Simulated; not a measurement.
# TiRb2Cl6, a composed functional +U: a self-consistent calculation at fixed positions

Program: an electronic-structure code (development build), plane waves with its own PAW datasets. The cell is strained, with displaced atoms. It was generated, and needn't be a real material.

## Input

Lengths are in Å, energies in eV and positions fractional. Keys for the starting density, mixing and convergence are left out.

```yaml
crystal:
  lattice:
    - [0.0188, 4.979679, 4.973117]
    - [4.9667, 0.016102, 4.975814]
    - [4.964871, 4.980547, 0.017931]
  atoms:
    - { symbol: Ti, position: [0.979481, 0.039728, 0.982233] }
    - { symbol: Rb, position: [0.261799, 0.255185, 0.223996] }
    - { symbol: Rb, position: [0.748736, 0.752569, 0.749758] }
    - { symbol: Cl, position: [0.752813, 0.200524, 0.230694] }
    - { symbol: Cl, position: [0.202982, 0.796677, 0.196634] }
    - { symbol: Cl, position: [0.19738, 0.807174, 0.760003] }
    - { symbol: Cl, position: [0.742158, 0.262753, 0.781475] }
    - { symbol: Cl, position: [0.214285, 0.226665, 0.750373] }
    - { symbol: Cl, position: [0.76315, 0.741878, 0.293458] }
kpoints:
  mp_grid: { grid: [3, 3, 3], shift: [0.0, 0.0, 0.0] }
magnetization:
  spin_polarized: false
scf:
  occupations: { method: fermi_dirac, width: 0.0345 }
  lower_state_search: "off"
hamiltonian:
  pseudopotentials: { kind: paw }
  xc: { exchange: r2scan, correlation: pbe }
  hubbard:
    projectors: all-electron-ortho-atomic
    sites: [{ species: Ti, l: d, u_eff: 4.62 }]
basis:
  ecutwfc: 500
```

## Result

- Free energy: -15574.5490 eV per cell, -1730.5054 eV per atom (its zero depends on the PAW datasets)
- Energy extrapolated to zero smearing: -15574.5490 eV per cell
- Valence electrons: 72
- k-points at the start of the run: 14
- Spin: not polarised

Electrons near each atom are the smooth valence density's integral over a sphere (radii in Å: Ti 1.40, Rb 1.40, Cl 1.28). The spheres may overlap, only waves up to 11 Å⁻¹ are summed, and the values aren't ionic charges.

| Atom | Electrons |
|---|---|
| Ti 1 | 11.79 |
| Rb 2 | 7.46 |
| Rb 3 | 7.46 |
| Cl 4 | 6.46 |
| Cl 5 | 6.39 |
| Cl 6 | 6.35 |
| Cl 7 | 6.38 |
| Cl 8 | 6.41 |
| Cl 9 | 6.28 |

Eigenvalues of the Hubbard occupation matrices (for one spin):

- Ti 1 3d: 0.14 0.15 0.16 0.35 0.38

Long-wave Fourier components of the smooth valence density, as its integral over the cell times exp(-iG·r), in electrons:

| h k l | d, Å | Re | Im |
|---|---|---|---|
| 1 1 1 | 5.753 | 19.6 | 0.85 |
| 0 1 0 | 5.728 | 15.1 | -2.48 |
| 0 0 1 | 5.725 | 13.6 | 1.56 |
| 1 0 0 | 5.724 | 14.5 | 2.03 |
| 1 0 1 | 4.972 | 7.80 | 0.48 |
| 1 1 0 | 4.965 | 7.66 | -1.00 |
| 0 1 1 | 4.956 | 8.22 | -3.82 |
| 2 1 1 | 3.519 | 10.7 | 0.97 |
| 1 1 2 | 3.516 | 10.2 | -1.40 |
| 1 2 1 | 3.515 | 11.0 | -5.19 |
| 0 1 -1 | 3.508 | 9.45 | -4.37 |
| 1 -1 0 | 3.504 | 10.6 | -1.69 |
| 1 0 -1 | 3.501 | 9.46 | -3.01 |
| 2 1 2 | 3.003 | 8.47 | 0.64 |

This state isn't known to be the ground state.
